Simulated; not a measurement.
# Te4O8, r2SCAN: a self-consistent calculation at fixed positions

Program: an electronic-structure code (development build), plane waves with its own PAW datasets. The cell matches entry 1520934 of the Crystallography Open Database, at 0.985 times its volume per atom.

## Input

Lengths are in Å, energies in eV and positions fractional. Keys for the starting density, mixing and convergence are left out.

```yaml
crystal:
  lattice:
    - [4.873795, 0.0, 0.0]
    - [0.0, 8.533619, 0.0]
    - [0.0, 0.0, 4.329498]
  atoms:
    - { symbol: Te, position: [0.9696, 0.1016, 0.1358] }
    - { symbol: Te, position: [0.5304, 0.8984, 0.6358] }
    - { symbol: Te, position: [0.4696, 0.3984, 0.8642] }
    - { symbol: Te, position: [0.0304, 0.6016, 0.3642] }
    - { symbol: O, position: [0.759, 0.281, 0.173] }
    - { symbol: O, position: [0.741, 0.719, 0.673] }
    - { symbol: O, position: [0.259, 0.219, 0.827] }
    - { symbol: O, position: [0.241, 0.781, 0.327] }
    - { symbol: O, position: [0.855, 0.036, 0.727] }
    - { symbol: O, position: [0.645, 0.964, 0.227] }
    - { symbol: O, position: [0.355, 0.464, 0.273] }
    - { symbol: O, position: [0.145, 0.536, 0.773] }
kpoints:
  mp_grid: { grid: [4, 2, 4], shift: [0.5, 0.5, 0.5] }
magnetization:
  spin_polarized: false
scf:
  occupations: { method: fermi_dirac }
  lower_state_search: "off"
hamiltonian:
  pseudopotentials: { kind: paw }
  xc: r2scan
basis:
  ecutwfc: 500
```

## Result

- Free energy: -32519.7058 eV per cell, -2709.9755 eV per atom (its zero depends on the PAW datasets)
- Energy extrapolated to zero smearing: -32519.7058 eV per cell
- Valence electrons: 112
- k-points at the start of the run: 4
- Spin: not polarised

Electrons near each atom are the smooth valence density's integral over a sphere (radii in Å: Te 1.40, O 0.95). The spheres may overlap, only waves up to 11 Å⁻¹ are summed, and the values aren't ionic charges.

| Atom | Electrons |
|---|---|
| Te 1 | 14.52 |
| Te 2 | 14.52 |
| Te 3 | 14.52 |
| Te 4 | 14.52 |
| O 5 | 5.78 |
| O 6 | 5.78 |
| O 7 | 5.78 |
| O 8 | 5.78 |
| O 9 | 5.81 |
| O 10 | 5.81 |
| O 11 | 5.81 |
| O 12 | 5.81 |

Long-wave Fourier components of the smooth valence density, as its integral over the cell times exp(-iG·r), in electrons:

| h k l | d, Å | Re | Im |
|---|---|---|---|
| 0 2 0 | 4.267 | 12.9 | 0.00 |
| 1 1 0 | 4.232 | 0.00 | 18.9 |
| 1 -1 0 | 4.232 | 0.00 | 18.9 |
| 0 1 1 | 3.861 | 0.00 | -25.7 |
| 0 1 -1 | 3.861 | 0.00 | -25.7 |
| 1 0 1 | 3.237 | 0.00 | -18.5 |
| 1 0 -1 | 3.237 | 0.00 | 18.5 |
| 1 2 0 | 3.210 | 0.00 | -40.9 |
| 1 -2 0 | 3.210 | 0.00 | 40.9 |
| 0 2 1 | 3.039 | -13.0 | 0.00 |
| 0 2 -1 | 3.039 | 13.0 | 0.00 |
| 1 1 1 | 3.026 | 17.3 | -15.6 |
| 1 1 -1 | 3.026 | 17.3 | 15.6 |
| 1 -1 1 | 3.026 | 17.3 | 15.6 |

This state isn't known to be the ground state.
